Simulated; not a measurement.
# TeP2Na2O6, r2SCAN: a self-consistent calculation at fixed positions

Program: an electronic-structure code (development build), plane waves with its own PAW datasets. The cell is a known structure type with other elements put in, then strained and with its atoms displaced. It was generated, and needn't be a real material.

## Input

Lengths are in Å, energies in eV and positions fractional. Keys for the starting density, mixing and convergence are left out.

```yaml
crystal:
  lattice:
    - [2.95035, 4.504562, 0.009263]
    - [2.972253, -4.518969, -0.02449]
    - [2.495856, -0.027185, -5.70764]
  atoms:
    - { symbol: Te, position: [0.002684, 0.001096, 0.99201] }
    - { symbol: P, position: [0.642669, 0.346045, 0.00485] }
    - { symbol: P, position: [0.305116, 0.607257, 0.03424] }
    - { symbol: Na, position: [0.157239, 0.809046, 0.505225] }
    - { symbol: Na, position: [0.854441, 0.21173, 0.469886] }
    - { symbol: O, position: [0.341303, 0.024562, 0.810645] }
    - { symbol: O, position: [0.007634, 0.687516, 0.184222] }
    - { symbol: O, position: [0.673569, 0.982309, 0.197111] }
    - { symbol: O, position: [0.013795, 0.323241, 0.777778] }
    - { symbol: O, position: [0.780597, 0.758931, 0.817273] }
    - { symbol: O, position: [0.192677, 0.20966, 0.1574] }
kpoints:
  mp_grid: { grid: [4, 4, 3], shift: [0.0, 0.5, 0.0] }
magnetization:
  spin_polarized: false
scf:
  occupations: { method: fermi_dirac }
  lower_state_search: "off"
hamiltonian:
  pseudopotentials: { kind: paw }
  xc: r2scan
basis:
  ecutwfc: 500
```

## Result

- Free energy: -14893.8408 eV per cell, -1353.9855 eV per atom (its zero depends on the PAW datasets)
- Energy extrapolated to zero smearing: -14893.8083 eV per cell
- Valence electrons: 80
- k-points at the start of the run: 24
- Spin: not polarised

Electrons near each atom are the smooth valence density's integral over a sphere (radii in Å: Te 1.40, P 1.39, Na 1.40, O 0.95). The spheres may overlap, only waves up to 11 Å⁻¹ are summed, and the values aren't ionic charges.

| Atom | Electrons |
|---|---|
| Te 1 | 15.61 |
| P 2 | 4.24 |
| P 3 | 4.57 |
| Na 4 | 8.27 |
| Na 5 | 8.31 |
| O 6 | 5.73 |
| O 7 | 5.83 |
| O 8 | 5.73 |
| O 9 | 5.71 |
| O 10 | 5.67 |
| O 11 | 5.87 |

Long-wave Fourier components of the smooth valence density, as its integral over the cell times exp(-iG·r), in electrons:

| h k l | d, Å | Re | Im |
|---|---|---|---|
| 0 0 1 | 5.701 | 16.8 | -0.64 |
| 0 1 0 | 4.649 | 20.3 | -0.83 |
| 1 0 0 | 4.644 | 26.0 | -1.22 |
| 1 -1 0 | 4.512 | 3.16 | -0.22 |
| 0 1 1 | 4.443 | 6.88 | -0.61 |
| 1 0 1 | 4.413 | 3.77 | -1.51 |
| 1 -1 -1 | 3.551 | 17.0 | -2.62 |
| 1 -1 1 | 3.525 | 22.1 | 0.69 |
| 1 0 -1 | 3.117 | 1.14 | -0.32 |
| 0 1 -1 | 3.110 | 5.87 | 0.69 |
| 1 1 1 | 2.952 | 3.30 | -1.17 |
| 0 1 2 | 2.929 | 7.61 | 1.51 |
| 1 0 2 | 2.913 | 5.16 | -2.50 |
| 0 0 2 | 2.850 | 5.46 | 0.05 |

This state isn't known to be the ground state.
